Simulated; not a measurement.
# Nb4Si8Co4, r2SCAN: a self-consistent calculation at fixed positions

Program: an electronic-structure code (development build), plane waves with its own PAW datasets. The cell is a known structure type with other elements put in, at an estimated volume. It was generated, and needn't be a real material.

## Input

Lengths are in Å, energies in eV and positions fractional. Keys for the starting density, mixing and convergence are left out.

```yaml
crystal:
  lattice:
    - [6.84411, 0.0, 0.0]
    - [0.0, 3.533355, 0.0]
    - [0.0, 0.0, 9.282544]
  atoms:
    - { symbol: Nb, position: [0.135, 0.25, 0.13] }
    - { symbol: Nb, position: [0.365, 0.75, 0.63] }
    - { symbol: Nb, position: [0.635, 0.25, 0.37] }
    - { symbol: Nb, position: [0.865, 0.75, 0.87] }
    - { symbol: Si, position: [0.17, 0.25, 0.808] }
    - { symbol: Si, position: [0.33, 0.75, 0.308] }
    - { symbol: Si, position: [0.67, 0.25, 0.692] }
    - { symbol: Si, position: [0.83, 0.75, 0.192] }
    - { symbol: Si, position: [0.242, 0.25, 0.404] }
    - { symbol: Si, position: [0.258, 0.75, 0.904] }
    - { symbol: Si, position: [0.742, 0.25, 0.096] }
    - { symbol: Si, position: [0.758, 0.75, 0.596] }
    - { symbol: Co, position: [0.995, 0.25, 0.62] }
    - { symbol: Co, position: [0.505, 0.75, 0.12] }
    - { symbol: Co, position: [0.495, 0.25, 0.88] }
    - { symbol: Co, position: [0.005, 0.75, 0.38] }
kpoints:
  mp_grid: { grid: [3, 5, 2], shift: [0.5, 0.5, 0.0] }
magnetization:
  spin_polarized: false
scf:
  occupations: { method: methfessel_paxton, width: 0.1273 }
  lower_state_search: "off"
hamiltonian:
  pseudopotentials: { kind: paw }
  xc: r2scan
basis:
  ecutwfc: 500
```

## Result

- Free energy: -43892.5072 eV per cell, -2743.2817 eV per atom (its zero depends on the PAW datasets)
- Energy extrapolated to zero smearing: -43892.5055 eV per cell
- Valence electrons: 152
- k-points at the start of the run: 12
- Spin: not polarised

Electrons near each atom are the smooth valence density's integral over a sphere (radii in Å: Nb 1.40, Si 1.40, Co 1.39). The spheres may overlap, only waves up to 11 Å⁻¹ are summed, and the values aren't ionic charges.

| Atom | Electrons |
|---|---|
| Nb 1 | 11.25 |
| Nb 2 | 11.25 |
| Nb 3 | 11.25 |
| Nb 4 | 11.25 |
| Si 5 | 4.48 |
| Si 6 | 4.48 |
| Si 7 | 4.48 |
| Si 8 | 4.48 |
| Si 9 | 4.28 |
| Si 10 | 4.28 |
| Si 11 | 4.28 |
| Si 12 | 4.28 |
| Co 13 | 17.09 |
| Co 14 | 17.09 |
| Co 15 | 17.09 |
| Co 16 | 17.09 |

Long-wave Fourier components of the smooth valence density, as its integral over the cell times exp(-iG·r), in electrons:

| h k l | d, Å | Re | Im |
|---|---|---|---|
| 1 0 1 | 5.509 | -24.7 | 0.00 |
| 1 0 -1 | 5.509 | -24.7 | 0.00 |
| 0 0 2 | 4.641 | -2.62 | 0.00 |
| 1 0 2 | 3.841 | -12.3 | 0.00 |
| 1 0 -2 | 3.841 | 12.3 | 0.00 |
| 2 0 0 | 3.422 | 40.8 | 0.00 |
| 0 1 1 | 3.302 | 16.6 | 0.00 |
| 0 1 -1 | 3.302 | -16.6 | 0.00 |
| 2 0 1 | 3.211 | -19.2 | 0.00 |
| 2 0 -1 | 3.211 | 19.2 | 0.00 |
| 1 1 1 | 2.974 | -12.6 | 0.00 |
| 1 1 -1 | 2.974 | -12.6 | 0.00 |
| 1 -1 1 | 2.974 | 12.6 | 0.00 |
| 1 -1 -1 | 2.974 | 12.6 | 0.00 |

This state isn't known to be the ground state.
